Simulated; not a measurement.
# Li2Se, PBE0: a self-consistent calculation at fixed positions

Program: an electronic-structure code (development build), plane waves with its own PAW datasets. The cell is a known structure type with other elements put in, at an estimated volume. It was generated, and needn't be a real material.

## Input

Lengths are in Å, energies in eV and positions fractional. Keys for the starting density, mixing and convergence are left out.

```yaml
crystal:
  lattice:
    - [0.0, 2.971405, 2.971405]
    - [2.971405, 0.0, 2.971405]
    - [2.971405, 2.971405, 0.0]
  atoms:
    - { symbol: Li, position: [0.25, 0.25, 0.25] }
    - { symbol: Li, position: [0.75, 0.75, 0.75] }
    - { symbol: Se, position: [0.0, 0.0, 0.0] }
kpoints:
  mp_grid: { grid: [3, 3, 3], shift: [0, 0, 0] }
magnetization:
  spin_polarized: false
scf:
  occupations: { method: fermi_dirac }
hamiltonian:
  pseudopotentials: { kind: paw }
  xc: pbe0
basis:
  ecutwfc: 420
```

## Result

The hybrid ran on the mesh above. Its free energy and density were then corrected to a 5×5×5 mesh, by adding the change that a PBE run showed between the two meshes.

- Free energy: -5884.1440 eV per cell, -1961.3813 eV per atom (its zero depends on the PAW datasets)
- Valence electrons: 22
- k-points at the start of the run: 4
- Spin: not polarised

Electrons near each atom are the smooth valence density's integral over a sphere (radii in Å: Li 1.40, Se 1.40). The spheres may overlap, only waves up to 11 Å⁻¹ are summed, and the values aren't ionic charges.

| Atom | Electrons |
|---|---|
| Li 1 | 2.84 |
| Li 2 | 2.84 |
| Se 3 | 15.24 |

Long-wave Fourier components of the smooth valence density, as its integral over the cell times exp(-iG·r), in electrons:

| h k l | d, Å | Re | Im |
|---|---|---|---|
| 1 1 1 | 3.431 | 11.9 | 0.00 |
| 0 0 1 | 3.431 | 11.9 | 0.00 |
| 0 1 0 | 3.431 | 11.9 | 0.00 |
| 1 0 0 | 3.431 | 11.9 | 0.00 |
| 0 1 1 | 2.971 | 7.20 | 0.00 |
| 1 0 1 | 2.971 | 7.20 | 0.00 |
| 1 1 0 | 2.971 | 7.20 | 0.00 |
| 0 1 -1 | 2.101 | 11.2 | 0.00 |
| 1 0 -1 | 2.101 | 11.2 | 0.00 |
| 1 1 2 | 2.101 | 11.2 | 0.00 |
| 1 2 1 | 2.101 | 11.2 | 0.00 |
| 1 -1 0 | 2.101 | 11.2 | 0.00 |
| 2 1 1 | 2.101 | 11.2 | 0.00 |
| 0 1 2 | 1.792 | 6.84 | 0.00 |

This state isn't known to be the ground state.
